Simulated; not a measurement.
# Tb4As4, PBE +U: a self-consistent calculation at fixed positions

Program: an electronic-structure code (development build), plane waves with its own PAW datasets. The cell is strained, with displaced atoms. It was generated, and needn't be a real material.

## Input

Lengths are in Å, energies in eV and positions fractional. Keys for the starting density, mixing and convergence are left out.

```yaml
crystal:
  lattice:
    - [-2.885251, 0.026603, 2.95776]
    - [2.877541, -5.918307, 2.896845]
    - [2.782285, 5.876257, 2.908]
  atoms:
    - { symbol: Tb, position: [0.976347, 0.009424, 0.971094] }
    - { symbol: Tb, position: [0.951103, 0.513161, 0.522563] }
    - { symbol: Tb, position: [0.412584, 0.009292, 0.50284] }
    - { symbol: Tb, position: [0.439152, 0.53854, 0.052664] }
    - { symbol: As, position: [0.988805, 0.252978, 0.751628] }
    - { symbol: As, position: [0.9871, 0.771027, 0.277505] }
    - { symbol: As, position: [0.460139, 0.266297, 0.235054] }
    - { symbol: As, position: [0.536152, 0.779831, 0.774747] }
kpoints:
  mp_grid: { grid: [4, 3, 3], shift: [0.0, 0.5, 0.5] }
magnetization:
  spin_polarized: false
scf:
  occupations: { method: fermi_dirac }
hamiltonian:
  pseudopotentials: { kind: paw }
  xc: pbe
  hubbard:
    projectors: all-electron-ortho-atomic
    sites: [{ species: As, l: p, u_eff: 2.21 }]
basis:
  ecutwfc: 420
```

## Result

- Free energy: -59182.2671 eV per cell, -7397.7834 eV per atom (its zero depends on the PAW datasets)
- Energy extrapolated to zero smearing: -59180.6613 eV per cell
- Valence electrons: 136
- k-points at the start of the run: 19
- Spin: not polarised

Electrons near each atom are the smooth valence density's integral over a sphere (radii in Å: Tb 1.40, As 1.40). The spheres may overlap, only waves up to 11 Å⁻¹ are summed, and the values aren't ionic charges.

| Atom | Electrons |
|---|---|
| Tb 1 | 16.96 |
| Tb 2 | 16.84 |
| Tb 3 | 16.94 |
| Tb 4 | 16.91 |
| As 5 | 14.25 |
| As 6 | 14.35 |
| As 7 | 14.20 |
| As 8 | 14.34 |

Eigenvalues of the Hubbard occupation matrices (for one spin):

- As 5 4p: 0.58 0.60 0.63
- As 6 4p: 0.59 0.61 0.62
- As 7 4p: 0.60 0.60 0.62
- As 8 4p: 0.59 0.60 0.62

Long-wave Fourier components of the smooth valence density, as its integral over the cell times exp(-iG·r), in electrons:

| h k l | d, Å | Re | Im |
|---|---|---|---|
| 0 1 0 | 6.712 | 3.23 | 3.14 |
| 0 0 1 | 6.647 | 0.19 | 0.34 |
| 0 1 -1 | 5.897 | -0.69 | -7.23 |
| 1 0 0 | 4.130 | 2.93 | -4.78 |
| 0 1 1 | 4.052 | 1.98 | 7.50 |
| 1 0 1 | 3.553 | -12.1 | 8.23 |
| 0 2 -1 | 3.552 | -2.26 | -3.98 |
| 1 1 0 | 3.539 | -3.35 | -5.25 |
| 0 1 -2 | 3.522 | 7.24 | -13.7 |
| 1 -1 0 | 3.497 | 6.27 | -1.18 |
| 1 0 -1 | 3.465 | 3.05 | -7.70 |
| 1 -1 1 | 3.404 | 4.20 | 14.8 |
| 1 1 -1 | 3.362 | 3.43 | 15.5 |
| 0 2 0 | 3.356 | 6.40 | -1.45 |

This state isn't known to be the ground state.
